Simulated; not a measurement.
# CdN2Br2, a composed functional: a self-consistent calculation at fixed positions

Program: an electronic-structure code (development build), plane waves with its own PAW datasets. The cell matches entry 9008057 of the Crystallography Open Database, at 0.980 times its volume per atom.

## Input

Lengths are in Å, energies in eV and positions fractional. Keys for the starting density, mixing and convergence are left out.

```yaml
crystal:
  lattice:
    - [-4.10188521, 0.0, 0.0]
    - [0.0, -4.24589813, 4.24589813]
    - [0.0, 4.24589813, 4.24589813]
  atoms:
    - { symbol: Cd, position: [0.0, 0.0, 0.0] }
    - { symbol: "N", position: [0.0, 0.75, 0.25] }
    - { symbol: "N", position: [0.0, 0.25, 0.75] }
    - { symbol: Br, position: [0.5, 0.233, 0.233] }
    - { symbol: Br, position: [0.5, 0.767, 0.767] }
kpoints:
  mp_grid: { grid: [5, 3, 3], shift: [0.5, 0.0, 0.0] }
magnetization:
  spin_polarized: false
scf:
  occupations: { method: fermi_dirac, width: 0.0115 }
  lower_state_search: "off"
hamiltonian:
  pseudopotentials: { kind: paw }
  xc:
    exchange: { pbe: { weight: 1.0, kappa: 1.032, mu: 0.2075 } }
    correlation: pbe
basis:
  ecutwfc: 420
```

## Result

- Free energy: -14562.9291 eV per cell, -2912.5858 eV per atom (its zero depends on the PAW datasets)
- Energy extrapolated to zero smearing: -14562.9210 eV per cell
- Valence electrons: 44
- k-points at the start of the run: 12
- Spin: not polarised

Electrons near each atom are the smooth valence density's integral over a sphere (radii in Å: Cd 1.40, N 1.02, Br 1.40). The spheres may overlap, only waves up to 11 Å⁻¹ are summed, and the values aren't ionic charges.

| Atom | Electrons |
|---|---|
| Cd 1 | 18.79 |
| N 2 | 4.18 |
| N 3 | 4.18 |
| Br 4 | 5.87 |
| Br 5 | 5.87 |

Long-wave Fourier components of the smooth valence density, as its integral over the cell times exp(-iG·r), in electrons:

| h k l | d, Å | Re | Im |
|---|---|---|---|
| 0 0 1 | 6.005 | 18.8 | 0.00 |
| 0 1 0 | 6.005 | 18.8 | 0.00 |
| 0 1 1 | 4.246 | 15.3 | 0.00 |
| 0 1 -1 | 4.246 | 16.8 | 0.00 |
| 1 0 0 | 4.102 | 15.0 | 0.00 |
| 1 0 1 | 3.387 | 13.6 | 0.00 |
| 1 0 -1 | 3.387 | 13.6 | 0.00 |
| 1 1 0 | 3.387 | 13.6 | 0.00 |
| 1 -1 0 | 3.387 | 13.6 | 0.00 |
| 0 0 2 | 3.002 | 1.63 | 0.00 |
| 0 2 0 | 3.002 | 1.63 | 0.00 |
| 1 1 1 | 2.950 | 24.9 | 0.00 |
| 1 1 -1 | 2.950 | 1.59 | 0.00 |
| 1 -1 1 | 2.950 | 1.59 | 0.00 |

This state isn't known to be the ground state.
